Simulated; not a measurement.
# Cs2NaVCl6, a composed functional +U: a self-consistent calculation at fixed positions

Program: an electronic-structure code (development build), plane waves with its own PAW datasets. The cell is strained, with displaced atoms. It was generated, and needn't be a real material.

## Input

Lengths are in Å, energies in eV and positions fractional. Keys for the starting density, mixing and convergence are left out.

```yaml
crystal:
  lattice:
    - [0.032455, 5.212517, 5.006703]
    - [4.91786, 0.116613, 4.922545]
    - [5.008089, 5.218586, 0.026385]
  atoms:
    - { symbol: Cs, position: [0.298809, 0.243442, 0.220668] }
    - { symbol: Cs, position: [0.741261, 0.785005, 0.734395] }
    - { symbol: Na, position: [0.496972, 0.516816, 0.506783] }
    - { symbol: V, position: [0.009485, 0.013176, 0.977081] }
    - { symbol: Cl, position: [0.224998, 0.763465, 0.778474] }
    - { symbol: Cl, position: [0.779994, 0.261176, 0.744837] }
    - { symbol: Cl, position: [0.752846, 0.232336, 0.260096] }
    - { symbol: Cl, position: [0.207681, 0.79887, 0.217645] }
    - { symbol: Cl, position: [0.759406, 0.778307, 0.25461] }
    - { symbol: Cl, position: [0.230296, 0.262101, 0.759655] }
kpoints:
  mp_grid: { grid: [3, 3, 3], shift: [0.0, 0.0, 0.5] }
magnetization:
  spin_polarized: false
scf:
  occupations: { method: fermi_dirac }
  lower_state_search: "off"
hamiltonian:
  pseudopotentials: { kind: paw }
  xc: { exchange: { b88: 0.63, rpw86: 0.37 }, correlation: vwn5 }
  hubbard:
    projectors: all-electron-ortho-atomic
    sites: [{ species: V, l: d, u: 4.3, j: 0.5 }]
basis:
  ecutwfc: 420
```

## Result

- Free energy: -22638.8511 eV per cell, -2263.8851 eV per atom (its zero depends on the PAW datasets)
- Energy extrapolated to zero smearing: -22638.8483 eV per cell
- Valence electrons: 82
- k-points at the start of the run: 14
- Spin: not polarised

Electrons near each atom are the smooth valence density's integral over a sphere (radii in Å: Cs 1.40, Na 1.40, V 1.40, Cl 1.28). The spheres may overlap, only waves up to 11 Å⁻¹ are summed, and the values aren't ionic charges.

| Atom | Electrons |
|---|---|
| Cs 1 | 6.72 |
| Cs 2 | 6.72 |
| Na 3 | 8.38 |
| V 4 | 12.25 |
| Cl 5 | 6.36 |
| Cl 6 | 6.32 |
| Cl 7 | 6.31 |
| Cl 8 | 6.34 |
| Cl 9 | 6.33 |
| Cl 10 | 6.34 |

Eigenvalues of the Hubbard occupation matrices (for one spin):

- V 4 3d: 0.10 0.11 0.26 0.30 0.99

Long-wave Fourier components of the smooth valence density, as the integral over the cell of the density times exp(-iG·r), in electrons:

| h k l | d, Å | Re | Im |
|---|---|---|---|
| 1 1 1 | 5.856 | 7.87 | 0.68 |
| 0 0 1 | 5.819 | 5.43 | 1.95 |
| 1 0 0 | 5.809 | 5.55 | -0.20 |
| 0 1 0 | 5.681 | 7.80 | -0.60 |
| 1 0 1 | 5.155 | 18.6 | -1.88 |
| 1 1 0 | 4.950 | 17.7 | 0.60 |
| 0 1 1 | 4.945 | 17.9 | -2.54 |
| 1 1 2 | 3.613 | 15.9 | -0.27 |
| 2 1 1 | 3.611 | 16.2 | -1.80 |
| 0 1 -1 | 3.532 | 15.4 | 0.14 |
| 1 -1 0 | 3.526 | 15.6 | -0.20 |
| 1 0 -1 | 3.520 | 14.8 | -6.44 |
| 1 2 1 | 3.478 | 15.2 | -3.02 |
| 2 1 2 | 3.122 | -1.01 | 1.10 |

This state isn't known to be the ground state.
